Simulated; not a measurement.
# Si2, a composed functional: a self-consistent calculation at fixed positions

Program: an electronic-structure code (development build), plane waves with its own PAW datasets. The system is an isolated atom, molecule or cluster in a periodic box.

## Input

Lengths are in Å, energies in eV and positions fractional. Keys for the starting density, mixing and convergence are left out.

```yaml
crystal:
  lattice:
    - [14.114433, 0.0, 0.0]
    - [0.0, 14.114433, 0.0]
    - [0.0, 0.0, 14.114433]
  atoms:
    - { symbol: Si, position: [0.5, 0.5, 0.384143493], spin: 1.0 }
    - { symbol: Si, position: [0.5, 0.5, 0.615856507], spin: 1.0 }
kpoints:
  mp_grid: { grid: [1, 1, 1], shift: [0.0, 0.0, 0.0] }
magnetization:
  spin_polarized: true
scf:
  occupations: { method: gaussian, width: 0.0376 }
hamiltonian:
  pseudopotentials: { kind: paw }
  xc:
    exchange: { pbe: { weight: 1.0, kappa: 0.634, mu: 0.1702 } }
    correlation: pbe
basis:
  ecutwfc: 420
```

## Result

- Free energy: -1244.9717 eV per cell, -622.4859 eV per atom (its zero depends on the PAW datasets)
- Energy extrapolated to zero smearing: -1244.9717 eV per cell
- Valence electrons: 8
- k-points at the start of the run: 1
- Spin: collinear
- Total spin moment of the cell: about 2.0 μB

Electrons near each atom are the smooth valence density's integral over a sphere (radii in Å: Si 1.40). The spheres may overlap, only waves up to 11 Å⁻¹ are summed, and the values aren't ionic charges. The spin moments are the program's own, from other spheres that don't overlap.

| Atom | Electrons | Spin moment, μB |
|---|---|---|
| Si 1 | 2.53 | 0.56 |
| Si 2 | 2.53 | 0.56 |

Long-wave Fourier components of the smooth valence density, as its integral over the cell times exp(-iG·r), in electrons:

| h k l | d, Å | Re | Im |
|---|---|---|---|
| 0 0 1 | 14.114 | -5.59 | 0.00 |
| 0 1 0 | 14.114 | -7.51 | 0.00 |
| 1 0 0 | 14.114 | -7.51 | 0.00 |
| 0 1 1 | 9.980 | 5.25 | 0.00 |
| 0 1 -1 | 9.980 | 5.25 | 0.00 |
| 1 0 1 | 9.980 | 5.25 | 0.00 |
| 1 0 -1 | 9.980 | 5.25 | 0.00 |
| 1 1 0 | 9.980 | 7.05 | 0.00 |
| 1 -1 0 | 9.980 | 7.05 | 0.00 |
| 1 1 1 | 8.149 | -4.93 | 0.00 |
| 1 1 -1 | 8.149 | -4.93 | 0.00 |
| 1 -1 1 | 8.149 | -4.93 | 0.00 |
| 1 -1 -1 | 8.149 | -4.93 | 0.00 |
| 0 0 2 | 7.057 | 0.81 | 0.00 |

This state isn't known to be the ground state.
